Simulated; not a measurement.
# Se4Cm2, PBE: a self-consistent calculation at fixed positions

Program: an electronic-structure code (development build), plane waves with its own PAW datasets. The cell is a known structure type with other elements put in, then strained and with its atoms displaced. It was generated, and needn't be a real material.

## Input

Lengths are in Å, energies in eV and positions fractional. Keys for the starting density, mixing and convergence are left out.

```yaml
crystal:
  lattice:
    - [4.111864, 8.6e-05, 4.7e-05]
    - [8.6e-05, 4.111784, -0.000174]
    - [9.6e-05, -0.000355, 8.389232]
  atoms:
    - { symbol: Se, position: [0.020326, 0.981922, 0.011925] }
    - { symbol: Se, position: [0.484339, 0.557647, 0.985057] }
    - { symbol: Se, position: [0.547546, 0.012931, 0.630315] }
    - { symbol: Se, position: [0.99609, 0.485309, 0.363672] }
    - { symbol: Cm, position: [0.432101, 0.938823, 0.265464] }
    - { symbol: Cm, position: [0.967538, 0.48569, 0.749858] }
kpoints:
  mp_grid: { grid: [5, 5, 2], shift: [0.5, 0.5, 0.5] }
magnetization:
  spin_polarized: false
scf:
  occupations: { method: fermi_dirac }
  lower_state_search: "off"
hamiltonian:
  pseudopotentials: { kind: paw }
  xc: pbe
basis:
  ecutwfc: 420
```

## Result

- Free energy: -54263.6306 eV per cell, -9043.9384 eV per atom (its zero depends on the PAW datasets)
- Energy extrapolated to zero smearing: -54263.0144 eV per cell
- Valence electrons: 100
- k-points at the start of the run: 25
- Spin: not polarised

Electrons near each atom are the smooth valence density's integral over a sphere (radii in Å: Se 1.40, Cm 1.40). The spheres may overlap, only waves up to 11 Å⁻¹ are summed, and the values aren't ionic charges.

| Atom | Electrons |
|---|---|
| Se 1 | 15.05 |
| Se 2 | 15.06 |
| Se 3 | 15.01 |
| Se 4 | 15.05 |
| Cm 5 | 15.51 |
| Cm 6 | 15.47 |

Long-wave Fourier components of the smooth valence density, as its integral over the cell times exp(-iG·r), in electrons:

| h k l | d, Å | Re | Im |
|---|---|---|---|
| 0 0 1 | 8.389 | 8.23 | -0.02 |
| 0 0 2 | 4.195 | -2.32 | 2.80 |
| 1 0 0 | 4.112 | 1.40 | -1.42 |
| 0 1 0 | 4.112 | -0.12 | 7.31 |
| 0 1 -1 | 3.692 | -5.63 | 12.6 |
| 1 0 1 | 3.692 | -8.62 | -3.10 |
| 1 0 -1 | 3.692 | 10.6 | -6.80 |
| 0 1 1 | 3.692 | 4.29 | 0.74 |
| 0 1 -2 | 2.936 | 3.39 | 25.6 |
| 1 0 2 | 2.936 | 2.03 | 15.0 |
| 1 0 -2 | 2.936 | -5.27 | -16.4 |
| 0 1 2 | 2.936 | 1.20 | -20.7 |
| 1 1 0 | 2.908 | -14.8 | -9.68 |
| 1 -1 0 | 2.907 | -19.7 | 3.75 |

This state isn't known to be the ground state.
